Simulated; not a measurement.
# KSmS2, r2SCAN +U: a self-consistent calculation at fixed positions

Program: an electronic-structure code (development build), plane waves with its own PAW datasets. The cell is strained, with displaced atoms. It was generated, and needn't be a real material.

## Input

Lengths are in Å, energies in eV and positions fractional. Keys for the starting density, mixing and convergence are left out.

```yaml
crystal:
  lattice:
    - [2.061835, 3.641132, -0.014908]
    - [-2.161121, 3.698454, -0.070342]
    - [0.131324, -2.533744, 7.565153]
  atoms:
    - { symbol: K, position: [0.002844, 0.976047, 0.990824] }
    - { symbol: Sm, position: [0.515742, 0.467507, 0.477116], spin: 5.0 }
    - { symbol: S, position: [0.207604, 0.210513, 0.689698] }
    - { symbol: S, position: [0.723636, 0.787723, 0.288989] }
kpoints:
  mp_grid: { grid: [5, 5, 3], shift: [0.0, 0.5, 0.0] }
magnetization:
  spin_polarized: true
scf:
  occupations: { method: fermi_dirac }
hamiltonian:
  pseudopotentials: { kind: paw }
  xc: r2scan
  hubbard:
    projectors: all-electron-ortho-atomic
    sites: [{ species: Sm, l: f, u_eff: 4.74 }]
    double_counting: amf
basis:
  ecutwfc: 500
```

## Result

- Free energy: -11624.9745 eV per cell, -2906.2436 eV per atom (its zero depends on the PAW datasets)
- Energy extrapolated to zero smearing: -11624.9744 eV per cell
- Valence electrons: 37
- k-points at the start of the run: 38
- Spin: collinear
- Total spin moment of the cell: about 1.0 μB

Electrons near each atom are the smooth valence density's integral over a sphere (radii in Å: K 1.40, Sm 1.40, S 1.32). The spheres may overlap, only waves up to 11 Å⁻¹ are summed, and the values aren't ionic charges. The spin moments are the program's own, from other spheres that don't overlap.

| Atom | Electrons | Spin moment, μB |
|---|---|---|
| K 1 | 7.82 | 0.00 |
| Sm 2 | 13.50 | 0.95 |
| S 3 | 5.33 | 0.01 |
| S 4 | 5.40 | 0.01 |

Eigenvalues of the Hubbard occupation matrices (spin up; spin down):

- Sm 2 4f: 0.00 0.01 0.02 0.03 1.00 1.00 1.00; 0.00 0.00 0.01 0.04 0.07 1.00 1.00

Long-wave Fourier components of the smooth valence density, as its integral over the cell times exp(-iG·r), in electrons:

| h k l | d, Å | Re | Im |
|---|---|---|---|
| 0 0 1 | 7.533 | -9.31 | -1.74 |
| 0 0 2 | 3.767 | 9.85 | 2.81 |
| 1 1 -1 | 3.634 | -4.04 | 0.84 |
| 0 1 0 | 3.633 | -2.26 | -1.14 |
| 1 0 0 | 3.578 | -3.70 | 0.98 |
| 0 1 -1 | 3.553 | 8.67 | 1.59 |
| 1 1 0 | 3.466 | 9.00 | 0.34 |
| 1 0 -1 | 3.434 | 8.63 | -3.73 |
| 1 1 -2 | 3.109 | 19.3 | -1.04 |
| 1 0 1 | 3.061 | 18.9 | 2.08 |
| 0 1 1 | 3.049 | 17.9 | 4.35 |
| 0 1 -2 | 2.913 | -1.51 | 0.60 |
| 1 1 1 | 2.817 | -0.55 | -0.30 |
| 1 0 -2 | 2.809 | -0.17 | 2.65 |

This state isn't known to be the ground state. An open f shell has many self-consistent states, and a run often ends in a higher one.
